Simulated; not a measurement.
# F6CoTi, PBE with spin-orbit coupling: a self-consistent calculation at fixed positions

Program: an electronic-structure code (development build), plane waves with its own PAW datasets. The cell is a known structure type with other elements put in, at an estimated volume. It was generated, and needn't be a real material.

## Input

Lengths are in Å, energies in eV and positions fractional. Keys for the starting density, mixing and convergence are left out.

```yaml
crystal:
  lattice:
    - [2.47139846, 4.28058173, 0.0]
    - [-2.47139846, 4.28058173, 0.0]
    - [0.0, -2.85372082, 4.45976342]
  atoms:
    - { symbol: F, position: [0.244, 0.624, 0.775] }
    - { symbol: F, position: [0.907, 0.244, 0.775] }
    - { symbol: F, position: [0.624, 0.907, 0.775] }
    - { symbol: F, position: [0.756, 0.376, 0.225] }
    - { symbol: F, position: [0.093, 0.756, 0.225] }
    - { symbol: F, position: [0.376, 0.093, 0.225] }
    - { symbol: Co, position: [0.5, 0.5, 0.5], spin: 3, spin_axis: [0.0, -0.53898, 0.84232] }
    - { symbol: Ti, position: [0.0, 0.0, 0.0], spin: -1, spin_axis: [0.0, -0.53898, 0.84232] }
kpoints:
  mp_grid: { grid: [5, 5, 4], shift: [0.5, 0.5, 0.5] }
magnetization:
  noncollinear: true
  spin_orbit: true
scf:
  occupations: { method: fermi_dirac, width: 0.0564 }
hamiltonian:
  pseudopotentials: { kind: paw_fr }
  xc: pbe
basis:
  ecutwfc: 420
```

## Result

- Free energy: -12481.4757 eV per cell, -1560.1845 eV per atom (its zero depends on the PAW datasets)
- Energy extrapolated to zero smearing: -12481.4752 eV per cell
- Valence electrons: 71
- k-points at the start of the run: 50
- Spin: spinor wavefunctions
- Total spin moment of the cell: about (0.0, -1.6, 2.5) μB

Electrons near each atom are the smooth valence density's integral over a sphere (radii in Å: F 0.96, Co 1.39, Ti 1.40). The spheres may overlap, only waves up to 11 Å⁻¹ are summed, and the values aren't ionic charges. The spin moments are the program's own, under a smooth weight round each atom that overlaps its neighbours', so an atom can show some of a neighbour's spin and they needn't add up to the total.

| Atom | Electrons | Spin moment (x, y, z), μB |
|---|---|---|
| F 1 | 6.76 | 0.00, -0.06, 0.09 |
| F 2 | 6.76 | 0.00, -0.06, 0.10 |
| F 3 | 6.76 | 0.00, -0.06, 0.10 |
| F 4 | 6.76 | 0.00, -0.06, 0.09 |
| F 5 | 6.76 | 0.00, -0.06, 0.10 |
| F 6 | 6.76 | 0.00, -0.06, 0.10 |
| Co 7 | 16.31 | 0.01, -1.40, 2.20 |
| Ti 8 | 12.94 | 0.00, -0.02, 0.03 |

Long-wave Fourier components of the smooth valence density, as its integral over the cell times exp(-iG·r), in electrons:

| h k l | d, Å | Re | Im |
|---|---|---|---|
| 0 0 1 | 4.460 | 0.60 | 0.00 |
| 0 1 0 | 4.077 | -3.35 | 0.00 |
| 1 0 0 | 4.077 | -3.39 | 0.00 |
| 1 1 -1 | 4.077 | -3.37 | 0.00 |
| 0 1 -1 | 3.606 | 24.6 | 0.00 |
| 1 0 -1 | 3.606 | 24.6 | 0.00 |
| 1 1 0 | 3.606 | 24.6 | 0.00 |
| 0 1 1 | 2.636 | 15.7 | 0.00 |
| 1 0 1 | 2.636 | 15.7 | 0.00 |
| 1 1 -2 | 2.636 | 15.7 | 0.00 |
| 1 -1 0 | 2.471 | 3.18 | 0.00 |
| 1 2 -1 | 2.471 | 3.16 | 0.00 |
| 2 1 -1 | 2.471 | 3.20 | 0.00 |
| 0 1 -2 | 2.269 | -5.69 | 0.00 |

This state isn't known to be the ground state.
